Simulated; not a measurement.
# Pb4Te3Pd6, PBE: a self-consistent calculation at fixed positions

Program: an electronic-structure code (development build), plane waves with its own PAW datasets. The cell is a crystal's, with a point defect. It was generated, and needn't be a real material.

## Input

Lengths are in Å, energies in eV and positions fractional. Keys for the starting density, mixing and convergence are left out.

```yaml
crystal:
  lattice:
    - [8.630518, -0.001242, 0.005097]
    - [-0.000858, 5.945322, 0.000794]
    - [0.003744, 0.000845, 6.35702]
  atoms:
    - { symbol: Pb, position: [0.262248, 0.732764, 0.816945] }
    - { symbol: Pb, position: [0.745133, 0.245562, 0.167167] }
    - { symbol: Pb, position: [0.253183, 0.226613, 0.253394] }
    - { symbol: Pb, position: [0.737673, 0.744968, 0.734815] }
    - { symbol: Te, position: [0.942084, 0.238868, 0.669943] }
    - { symbol: Te, position: [0.540847, 0.255944, 0.659196] }
    - { symbol: Te, position: [0.055941, 0.752819, 0.333095] }
    - { symbol: Pd, position: [0.245014, 0.250511, 0.772904] }
    - { symbol: Pd, position: [0.73368, 0.740262, 0.220129] }
    - { symbol: Pd, position: [0.994734, 0.019991, 0.999201] }
    - { symbol: Pd, position: [0.502756, 0.478086, 0.010808] }
    - { symbol: Pd, position: [0.502099, 0.99727, 0.991774] }
    - { symbol: Pd, position: [0.994886, 0.496008, 0.980696] }
kpoints:
  mp_grid: { grid: [2, 3, 3], shift: [0.0, 0.5, 0.0] }
magnetization:
  spin_polarized: false
scf:
  occupations: { method: fermi_dirac, width: 0.0471 }
  lower_state_search: "off"
hamiltonian:
  pseudopotentials: { kind: paw }
  xc: pbe
basis:
  ecutwfc: 420
```

## Result

- Free energy: -110405.5302 eV per cell, -8492.7331 eV per atom (its zero depends on the PAW datasets)
- Energy extrapolated to zero smearing: -110405.5134 eV per cell
- Valence electrons: 212
- k-points at the start of the run: 10
- Spin: not polarised

Electrons near each atom are the smooth valence density's integral over a sphere (radii in Å: Pb 1.40, Te 1.40, Pd 1.40). The spheres may overlap, only waves up to 11 Å⁻¹ are summed, and the values aren't ionic charges.

| Atom | Electrons |
|---|---|
| Pb 1 | 11.96 |
| Pb 2 | 12.03 |
| Pb 3 | 11.89 |
| Pb 4 | 11.90 |
| Te 5 | 14.21 |
| Te 6 | 14.14 |
| Te 7 | 14.06 |
| Pd 8 | 17.28 |
| Pd 9 | 17.11 |
| Pd 10 | 17.40 |
| Pd 11 | 17.31 |
| Pd 12 | 17.29 |
| Pd 13 | 17.35 |

Long-wave Fourier components of the smooth valence density, as its integral over the cell times exp(-iG·r), in electrons:

| h k l | d, Å | Re | Im |
|---|---|---|---|
| 1 0 0 | 8.630 | 9.56 | 5.50 |
| 0 0 1 | 6.357 | 58.2 | 14.2 |
| 0 1 0 | 5.945 | 0.07 | -17.8 |
| 1 0 1 | 5.121 | 11.2 | -6.82 |
| 1 0 -1 | 5.115 | -23.0 | 7.88 |
| 1 -1 0 | 4.897 | 19.3 | -10.0 |
| 1 1 0 | 4.895 | -16.5 | 7.54 |
| 0 1 1 | 4.343 | 21.4 | -0.61 |
| 0 1 -1 | 4.342 | -22.6 | 3.31 |
| 2 0 0 | 4.315 | 18.2 | -8.80 |
| 1 1 1 | 3.880 | 6.23 | -6.32 |
| 1 -1 1 | 3.880 | -13.4 | 2.30 |
| 1 -1 -1 | 3.878 | 12.7 | 12.4 |
| 1 1 -1 | 3.877 | -8.58 | -6.92 |

This state isn't known to be the ground state.
